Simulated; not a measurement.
# Bi4MnS7, a composed functional: a self-consistent calculation at fixed positions

Program: an electronic-structure code (development build), plane waves with its own PAW datasets. The cell is disordered. It was generated, and needn't be a real material.

## Input

Lengths are in Å, energies in eV and positions fractional. Keys for the starting density, mixing and convergence are left out.

```yaml
crystal:
  lattice:
    - [6.014119, 0.310394, 1.11401]
    - [0.123086, 7.352978, 1.369988]
    - [-0.348599, -0.065618, 7.108987]
  atoms:
    - { symbol: Bi, position: [0.536675, 0.019328, 0.084725] }
    - { symbol: Bi, position: [0.093578, 0.741935, 0.808383] }
    - { symbol: Bi, position: [0.019815, 0.18738, 0.834316] }
    - { symbol: Bi, position: [0.602687, 0.790291, 0.705945] }
    - { symbol: Mn, position: [0.607472, 0.279264, 0.570015] }
    - { symbol: S, position: [0.96197, 0.32372, 0.217228] }
    - { symbol: S, position: [0.264342, 0.069148, 0.467231] }
    - { symbol: S, position: [0.882888, 0.975377, 0.364533] }
    - { symbol: S, position: [0.834154, 0.681404, 0.201842] }
    - { symbol: S, position: [0.382218, 0.404313, 0.929472] }
    - { symbol: S, position: [0.067743, 0.499547, 0.497126] }
    - { symbol: S, position: [0.389846, 0.63584, 0.217998] }
kpoints:
  mp_grid: { grid: [3, 3, 3], shift: [0.5, 0.5, 0.0] }
magnetization:
  spin_polarized: false
scf:
  occupations: { method: fermi_dirac }
  lower_state_search: "off"
hamiltonian:
  pseudopotentials: { kind: paw }
  xc: { exchange: r2scan, correlation: pbesol }
basis:
  ecutwfc: 500
```

## Result

- Free energy: -59960.5234 eV per cell, -4996.7103 eV per atom (its zero depends on the PAW datasets)
- Energy extrapolated to zero smearing: -59960.3735 eV per cell
- Valence electrons: 117
- k-points at the start of the run: 14
- Spin: not polarised

Electrons near each atom are the smooth valence density's integral over a sphere (radii in Å: Bi 1.40, Mn 1.40, S 1.32). The spheres may overlap, only waves up to 11 Å⁻¹ are summed, and the values aren't ionic charges.

| Atom | Electrons |
|---|---|
| Bi 1 | 12.54 |
| Bi 2 | 12.60 |
| Bi 3 | 12.59 |
| Bi 4 | 12.63 |
| Mn 5 | 13.62 |
| S 6 | 5.00 |
| S 7 | 5.09 |
| S 8 | 5.04 |
| S 9 | 5.00 |
| S 10 | 5.08 |
| S 11 | 5.01 |
| S 12 | 4.97 |

Long-wave Fourier components of the smooth valence density, as its integral over the cell times exp(-iG·r), in electrons:

| h k l | d, Å | Re | Im |
|---|---|---|---|
| 0 1 0 | 7.345 | 10.5 | -1.94 |
| 0 0 1 | 6.961 | 0.98 | 17.2 |
| 1 0 0 | 6.051 | -2.43 | 5.45 |
| 0 1 1 | 5.519 | 2.65 | 6.36 |
| 1 0 1 | 4.861 | 5.98 | -3.11 |
| 1 1 0 | 4.861 | -4.43 | 5.08 |
| 0 1 -1 | 4.688 | 8.57 | 5.81 |
| 1 -1 0 | 4.501 | -8.51 | 5.51 |
| 1 1 1 | 4.428 | -6.00 | 6.58 |
| 1 0 -1 | 4.321 | 0.85 | -11.3 |
| 1 -1 -1 | 3.799 | -0.64 | 6.43 |
| 1 -1 1 | 3.760 | -0.16 | 14.6 |
| 0 2 0 | 3.673 | -20.5 | -2.57 |
| 1 1 -1 | 3.653 | -7.44 | -9.28 |

This state isn't known to be the ground state.
